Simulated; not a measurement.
# Sr4As2N6, r2SCAN: a self-consistent calculation at fixed positions

Program: an electronic-structure code (development build), plane waves with its own PAW datasets. The cell is a known structure type with other elements put in, at an estimated volume. It was generated, and needn't be a real material.

## Input

Lengths are in Å, energies in eV and positions fractional. Keys for the starting density, mixing and convergence are left out.

```yaml
crystal:
  lattice:
    - [5.807865, 0.0, 0.0]
    - [2.60933, 5.454892, 0.0]
    - [2.531164, 1.016465, 6.188881]
  atoms:
    - { symbol: Sr, position: [0.34312, 0.05436, 0.80488] }
    - { symbol: Sr, position: [0.65688, 0.94564, 0.19512] }
    - { symbol: Sr, position: [0.08398, 0.68416, 0.67076] }
    - { symbol: Sr, position: [0.91602, 0.31584, 0.32924] }
    - { symbol: As, position: [0.35986, 0.55818, 0.18368] }
    - { symbol: As, position: [0.64014, 0.44182, 0.81632] }
    - { symbol: "N", position: [0.129, 0.8568, 0.2391] }
    - { symbol: "N", position: [0.871, 0.1432, 0.7609] }
    - { symbol: "N", position: [0.309, 0.4133, 0.9924] }
    - { symbol: "N", position: [0.691, 0.5867, 0.0076] }
    - { symbol: "N", position: [0.3997, 0.3369, 0.4122] }
    - { symbol: "N", position: [0.6003, 0.6631, 0.5878] }
kpoints:
  mp_grid: { grid: [4, 4, 3], shift: [0.0, 0.5, 0.0] }
magnetization:
  spin_polarized: false
scf:
  occupations: { method: fermi_dirac }
  lower_state_search: "off"
hamiltonian:
  pseudopotentials: { kind: paw }
  xc: r2scan
basis:
  ecutwfc: 500
```

## Result

- Free energy: -26266.3770 eV per cell, -2188.8648 eV per atom (its zero depends on the PAW datasets)
- Energy extrapolated to zero smearing: -26266.3770 eV per cell
- Valence electrons: 100
- k-points at the start of the run: 24
- Spin: not polarised

Electrons near each atom are the smooth valence density's integral over a sphere (radii in Å: Sr 1.40, As 1.40, N 1.02). The spheres may overlap, only waves up to 11 Å⁻¹ are summed, and the values aren't ionic charges.

| Atom | Electrons |
|---|---|
| Sr 1 | 8.05 |
| Sr 2 | 8.05 |
| Sr 3 | 8.07 |
| Sr 4 | 8.07 |
| As 5 | 15.74 |
| As 6 | 15.74 |
| N 7 | 4.92 |
| N 8 | 4.92 |
| N 9 | 4.98 |
| N 10 | 4.98 |
| N 11 | 4.98 |
| N 12 | 4.98 |

Long-wave Fourier components of the smooth valence density, as its integral over the cell times exp(-iG·r), in electrons:

| h k l | d, Å | Re | Im |
|---|---|---|---|
| 0 0 1 | 6.189 | 10.3 | 0.00 |
| 0 1 0 | 5.383 | -22.7 | 0.00 |
| 1 0 0 | 5.021 | -15.8 | 0.00 |
| 1 1 1 | 4.693 | 15.7 | 0.00 |
| 1 0 1 | 4.594 | -20.3 | 0.00 |
| 1 1 0 | 4.593 | 18.5 | 0.00 |
| 0 1 1 | 4.433 | -0.89 | 0.00 |
| 0 1 -1 | 3.770 | -9.73 | 0.00 |
| 1 0 -1 | 3.447 | 0.73 | 0.00 |
| 1 1 2 | 3.234 | -3.16 | 0.00 |
| 1 -1 0 | 3.147 | 7.82 | 0.00 |
| 1 1 -1 | 3.137 | -6.58 | 0.00 |
| 0 0 2 | 3.094 | -22.7 | 0.00 |
| 1 0 2 | 3.052 | -8.67 | 0.00 |

This state isn't known to be the ground state.
